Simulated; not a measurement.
# Cr16As16, r2SCAN: a self-consistent calculation at fixed positions

Program: an electronic-structure code (development build), plane waves with its own PAW datasets. The cell is a slab in vacuum. It was generated, and needn't be a real material.

## Input

Lengths are in Å, energies in eV and positions fractional. Keys for the starting density, mixing and convergence are left out.

```yaml
crystal:
  lattice:
    - [3.533211, 0.0, 0.0]
    - [-0.021912, -5.813882, 0.0]
    - [0.0, 0.0, 41.39371962]
  atoms:
    - { symbol: Cr, position: [0.242525, 0.996489, 0.3396471] }
    - { symbol: Cr, position: [0.229396, 0.98592, 0.4916051] }
    - { symbol: Cr, position: [0.250118, 0.983181, 0.64596991] }
    - { symbol: Cr, position: [0.208459, 0.959698, 0.79465484] }
    - { symbol: Cr, position: [0.726365, 0.989448, 0.28299876] }
    - { symbol: Cr, position: [0.687356, 0.968224, 0.43296114] }
    - { symbol: Cr, position: [0.725495, 0.960865, 0.58685353] }
    - { symbol: Cr, position: [0.7313, 0.960287, 0.738608] }
    - { symbol: Cr, position: [0.730329, 0.497178, 0.26716704] }
    - { symbol: Cr, position: [0.759413, 0.46782, 0.41531749] }
    - { symbol: Cr, position: [0.714004, 0.468666, 0.56784554] }
    - { symbol: Cr, position: [0.701302, 0.420991, 0.72027515] }
    - { symbol: Cr, position: [0.233429, 0.515524, 0.20534516] }
    - { symbol: Cr, position: [0.229369, 0.521129, 0.35947832] }
    - { symbol: Cr, position: [0.233397, 0.485504, 0.50877632] }
    - { symbol: Cr, position: [0.25024, 0.446876, 0.661589] }
    - { symbol: As, position: [0.254996, 0.203627, 0.24605009] }
    - { symbol: As, position: [0.245371, 0.180334, 0.39962146] }
    - { symbol: As, position: [0.186947, 0.185848, 0.55056014] }
    - { symbol: As, position: [0.239224, 0.168062, 0.70485215] }
    - { symbol: As, position: [0.754291, 0.805053, 0.22396015] }
    - { symbol: As, position: [0.722317, 0.79296, 0.37444791] }
    - { symbol: As, position: [0.732165, 0.786419, 0.52756589] }
    - { symbol: As, position: [0.763701, 0.770301, 0.67551114] }
    - { symbol: As, position: [0.747467, 0.296909, 0.326065] }
    - { symbol: As, position: [0.731111, 0.277638, 0.47564183] }
    - { symbol: As, position: [0.743256, 0.268393, 0.62938115] }
    - { symbol: As, position: [0.788772, 0.246712, 0.77821253] }
    - { symbol: As, position: [0.243146, 0.69459, 0.29929546] }
    - { symbol: As, position: [0.224854, 0.678646, 0.45120961] }
    - { symbol: As, position: [0.213548, 0.692579, 0.6031403] }
    - { symbol: As, position: [0.211636, 0.651659, 0.75670009] }
kpoints:
  mp_grid: { grid: [5, 3, 1], shift: [0.0, 0.5, 0.0] }
magnetization:
  spin_polarized: false
scf:
  occupations: { method: fermi_dirac }
  lower_state_search: "off"
hamiltonian:
  pseudopotentials: { kind: paw }
  xc: r2scan
efield:
  axis: 3
  dipole_correction: true
basis:
  ecutwfc: 500
```

## Result

- Free energy: -131945.1192 eV per cell, -4123.2850 eV per atom (its zero depends on the PAW datasets)
- Energy extrapolated to zero smearing: -131944.3782 eV per cell
- Valence electrons: 464
- k-points at the start of the run: 8
- Spin: not polarised

Electrons near each atom are the smooth valence density's integral over a sphere (radii in Å: Cr 1.40, As 1.40). The spheres may overlap, only waves up to 11 Å⁻¹ are summed, and the values aren't ionic charges.

| Atom | Electrons |
|---|---|
| Cr 1 | 13.44 |
| Cr 2 | 13.40 |
| Cr 3 | 13.53 |
| Cr 4 | 13.17 |
| Cr 5 | 13.32 |
| Cr 6 | 13.42 |
| Cr 7 | 13.42 |
| Cr 8 | 13.41 |
| Cr 9 | 13.37 |
| Cr 10 | 13.36 |
| Cr 11 | 13.33 |
| Cr 12 | 13.43 |
| Cr 13 | 13.00 |
| Cr 14 | 13.44 |
| Cr 15 | 13.39 |
| Cr 16 | 13.46 |
| As 17 | 14.12 |
| As 18 | 14.28 |
| As 19 | 14.25 |
| As 20 | 14.46 |
| As 21 | 14.05 |
| As 22 | 14.34 |
| As 23 | 14.23 |
| As 24 | 14.18 |
| As 25 | 14.24 |
| As 26 | 14.27 |
| As 27 | 14.34 |
| As 28 | 14.21 |
| As 29 | 14.34 |
| As 30 | 14.28 |
| As 31 | 14.29 |
| As 32 | 14.15 |

Long-wave Fourier components of the smooth valence density, as the integral over the cell of the density times exp(-iG·r), in electrons:

| h k l | d, Å | Re | Im |
|---|---|---|---|
| 0 0 1 | 41.394 | -229 | 1.77 |
| 0 0 2 | 20.697 | -75.5 | 2.23 |
| 0 0 3 | 13.798 | 43.1 | -3.25 |
| 0 0 4 | 10.348 | 55.1 | -1.28 |
| 0 0 5 | 8.279 | 6.36 | 1.08 |
| 0 0 6 | 6.899 | -30.7 | 2.97 |
| 0 0 7 | 5.913 | -27.4 | -0.23 |
| 0 1 0 | 5.814 | 5.24 | 0.04 |
| 0 1 1 | 5.757 | 12.5 | 19.9 |
| 0 1 -1 | 5.757 | -15.3 | -17.9 |
| 0 1 2 | 5.597 | -2.47 | 9.68 |
| 0 1 -2 | 5.597 | -2.57 | -7.38 |
| 0 1 3 | 5.358 | -8.57 | -13.8 |
| 0 1 -3 | 5.358 | 9.94 | 5.99 |

This state isn't known to be the ground state. Spin polarisation was switched off, and a magnetic state may lie much lower.
